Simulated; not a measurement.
# Sb2Cd2Br2S3Te, r2SCAN: a self-consistent calculation at fixed positions

Program: an electronic-structure code (development build), plane waves with its own PAW datasets. The cell is a crystal's, with a point defect. It was generated, and needn't be a real material.

## Input

Lengths are in Å, energies in eV and positions fractional. Keys for the starting density, mixing and convergence are left out.

```yaml
crystal:
  lattice:
    - [0.055393, 3.957893, -0.012038]
    - [6.464278, -1.88779, -0.011303]
    - [0.213679, 0.032216, -9.357284]
  atoms:
    - { symbol: Sb, position: [0.297791, 0.579685, 0.308552] }
    - { symbol: Sb, position: [0.711679, 0.441547, 0.688181] }
    - { symbol: Cd, position: [0.002192, 0.010329, 0.992352] }
    - { symbol: Cd, position: [0.011179, 0.00451, 0.500889] }
    - { symbol: Br, position: [0.368912, 0.720436, 0.922385] }
    - { symbol: Br, position: [0.638789, 0.262551, 0.078158] }
    - { symbol: S, position: [0.360661, 0.716304, 0.551637] }
    - { symbol: S, position: [0.642854, 0.285215, 0.452553] }
    - { symbol: S, position: [0.926272, 0.828636, 0.257669] }
    - { symbol: Te, position: [0.090766, 0.16679, 0.747028] }
kpoints:
  mp_grid: { grid: [5, 3, 2], shift: [0.5, 0.5, 0.0] }
magnetization:
  spin_polarized: false
scf:
  occupations: { method: fermi_dirac }
  lower_state_search: "off"
hamiltonian:
  pseudopotentials: { kind: paw }
  xc: r2scan
basis:
  ecutwfc: 500
```

## Result

- Free energy: -44836.8409 eV per cell, -4483.6841 eV per atom (its zero depends on the PAW datasets)
- Energy extrapolated to zero smearing: -44836.8409 eV per cell
- Valence electrons: 118
- k-points at the start of the run: 16
- Spin: not polarised

Electrons near each atom are the smooth valence density's integral over a sphere (radii in Å: Sb 1.40, Cd 1.40, Br 1.40, S 1.32, Te 1.40). The spheres may overlap, only waves up to 11 Å⁻¹ are summed, and the values aren't ionic charges.

| Atom | Electrons |
|---|---|
| Sb 1 | 12.92 |
| Sb 2 | 13.08 |
| Cd 3 | 18.79 |
| Cd 4 | 18.79 |
| Br 5 | 6.11 |
| Br 6 | 6.15 |
| S 7 | 5.37 |
| S 8 | 5.37 |
| S 9 | 5.37 |
| Te 10 | 14.47 |

Long-wave Fourier components of the smooth valence density, as its integral over the cell times exp(-iG·r), in electrons:

| h k l | d, Å | Re | Im |
|---|---|---|---|
| 0 0 1 | 9.357 | -10.0 | 10.5 |
| 0 1 0 | 6.488 | 18.2 | -7.86 |
| 0 1 1 | 5.396 | 25.8 | 3.40 |
| 0 1 -1 | 5.269 | -8.70 | -5.52 |
| 0 0 2 | 4.678 | 12.1 | 0.78 |
| 0 1 2 | 3.841 | 26.0 | 5.61 |
| 1 0 0 | 3.814 | 27.8 | -5.35 |
| 1 -1 0 | 3.756 | 30.2 | 3.47 |
| 0 1 -2 | 3.750 | 43.8 | 2.38 |
| 1 0 1 | 3.549 | -5.00 | 7.93 |
| 1 0 -1 | 3.516 | 7.53 | -6.58 |
| 1 -1 -1 | 3.487 | -6.63 | -6.43 |
| 1 -1 1 | 3.483 | 7.51 | 10.3 |
| 0 2 0 | 3.244 | 21.6 | -11.1 |

This state isn't known to be the ground state.
